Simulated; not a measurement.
# SiO2H2F2, PBE: a self-consistent calculation at fixed positions

Program: an electronic-structure code (development build), plane waves with its own PAW datasets. The system is an isolated atom, molecule or cluster in a periodic box.

## Input

Lengths are in Å, energies in eV and positions fractional. Keys for the starting density, mixing and convergence are left out.

```yaml
crystal:
  lattice:
    - [10.604213, 0.0, 0.0]
    - [0.0, 12.443178, 0.0]
    - [0.0, 0.0, 10.707086]
  atoms:
    - { symbol: Si, position: [0.491696103, 0.589716207, 0.504018289] }
    - { symbol: O, position: [0.387052092, 0.47694353, 0.514489725] }
    - { symbol: O, position: [0.454446194, 0.391930478, 0.482214557] }
    - { symbol: H, position: [0.612947908, 0.554040498, 0.488580119] }
    - { symbol: H, position: [0.48495656, 0.645993701, 0.61666667] }
    - { symbol: F, position: [0.4484957, 0.670149948, 0.38333333] }
    - { symbol: F, position: [0.448862423, 0.329850052, 0.570153903] }
kpoints:
  mp_grid: { grid: [1, 1, 1], shift: [0.0, 0.0, 0.0] }
magnetization:
  spin_polarized: false
scf:
  occupations: { method: cold, width: 0.1525 }
  lower_state_search: "off"
hamiltonian:
  pseudopotentials: { kind: paw }
  xc: pbe
basis:
  ecutwfc: 420
```

## Result

- Free energy: -3411.6806 eV per cell, -487.3829 eV per atom (its zero depends on the PAW datasets)
- Energy extrapolated to zero smearing: -3411.6806 eV per cell
- Valence electrons: 32
- k-points at the start of the run: 1
- Spin: not polarised

Electrons near each atom are the smooth valence density's integral over a sphere (radii in Å: Si 1.40, O 0.95, H 0.66, F 0.96). The spheres may overlap, only waves up to 11 Å⁻¹ are summed, and the values aren't ionic charges.

| Atom | Electrons |
|---|---|
| Si 1 | 4.92 |
| O 2 | 5.94 |
| O 3 | 6.40 |
| H 4 | 0.80 |
| H 5 | 0.78 |
| F 6 | 6.72 |
| F 7 | 7.10 |

Long-wave Fourier components of the smooth valence density, as its integral over the cell times exp(-iG·r), in electrons:

| h k l | d, Å | Re | Im |
|---|---|---|---|
| 0 1 0 | 12.443 | -21.6 | -1.51 |
| 0 0 1 | 10.707 | -28.1 | -1.22 |
| 1 0 0 | 10.604 | -28.2 | -9.56 |
| 0 1 1 | 8.116 | 25.2 | 3.16 |
| 0 1 -1 | 8.116 | 13.7 | 2.34 |
| 1 1 0 | 8.071 | 17.1 | 8.00 |
| 1 -1 0 | 8.071 | 20.2 | 5.38 |
| 1 0 1 | 7.534 | 24.4 | 9.66 |
| 1 0 -1 | 7.534 | 25.0 | 7.27 |
| 1 1 1 | 6.445 | -20.1 | -10.9 |
| 1 1 -1 | 6.445 | -9.60 | -6.19 |
| 1 -1 1 | 6.445 | -13.3 | -2.15 |
| 1 -1 -1 | 6.445 | -23.7 | -5.08 |
| 0 2 0 | 6.222 | 1.05 | 2.97 |

This state isn't known to be the ground state.
